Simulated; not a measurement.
# Ag2Be4, r2SCAN: a self-consistent calculation at fixed positions

Program: an electronic-structure code (development build), plane waves with its own PAW datasets. The cell is a known structure type with other elements put in, at an estimated volume, with no exact symmetry. It was generated, and needn't be a real material.

## Input

Lengths are in Å, energies in eV and positions fractional. Keys for the starting density, mixing and convergence are left out.

```yaml
crystal:
  lattice:
    - [0.01916162, 3.1616428, 3.2679279]
    - [3.09282879, 0.05920119, 3.22788933]
    - [3.17455825, 3.20333369, -0.02252926]
  atoms:
    - { symbol: Ag, position: [0.06121, 0.928878, 0.020801] }
    - { symbol: Ag, position: [0.22866, 0.226607, 0.275723] }
    - { symbol: Be, position: [0.60053, 0.680999, 0.589787] }
    - { symbol: Be, position: [0.165086, 0.596489, 0.61543] }
    - { symbol: Be, position: [0.681989, 0.591155, 0.084881] }
    - { symbol: Be, position: [0.587687, 0.173959, 0.527829] }
kpoints:
  mp_grid: { grid: [5, 5, 5], shift: [0.0, 0.0, 0.5] }
magnetization:
  spin_polarized: false
scf:
  occupations: { method: fermi_dirac }
  lower_state_search: "off"
hamiltonian:
  pseudopotentials: { kind: paw }
  xc: r2scan
basis:
  ecutwfc: 500
```

## Result

- Free energy: -15579.5620 eV per cell, -2596.5937 eV per atom (its zero depends on the PAW datasets)
- Energy extrapolated to zero smearing: -15579.5497 eV per cell
- Valence electrons: 46
- k-points at the start of the run: 63
- Spin: not polarised

Electrons near each atom are the smooth valence density's integral over a sphere (radii in Å: Ag 1.40, Be 1.31). The spheres may overlap, only waves up to 11 Å⁻¹ are summed, and the values aren't ionic charges.

| Atom | Electrons |
|---|---|
| Ag 1 | 18.44 |
| Ag 2 | 18.47 |
| Be 3 | 2.27 |
| Be 4 | 2.25 |
| Be 5 | 2.17 |
| Be 6 | 2.38 |

Long-wave Fourier components of the smooth valence density, as its integral over the cell times exp(-iG·r), in electrons:

| h k l | d, Å | Re | Im |
|---|---|---|---|
| 0 0 1 | 3.726 | 10.3 | -15.3 |
| 1 1 1 | 3.691 | 11.8 | 11.6 |
| 1 0 0 | 3.658 | 13.7 | -18.5 |
| 0 1 0 | 3.598 | 13.4 | -6.88 |
| 1 1 0 | 3.259 | 0.37 | -2.83 |
| 1 0 1 | 3.152 | -0.65 | -5.80 |
| 0 1 1 | 3.123 | -1.08 | 4.16 |
| 1 0 -1 | 2.277 | 18.9 | 0.49 |
| 2 1 1 | 2.272 | 18.2 | -1.70 |
| 0 1 -1 | 2.259 | 17.5 | 8.31 |
| 1 1 2 | 2.255 | 19.1 | -2.23 |
| 1 2 1 | 2.233 | 18.2 | 6.22 |
| 1 -1 0 | 2.183 | 15.6 | -7.02 |
| 1 1 -1 | 1.965 | 11.4 | -5.74 |

This state isn't known to be the ground state.
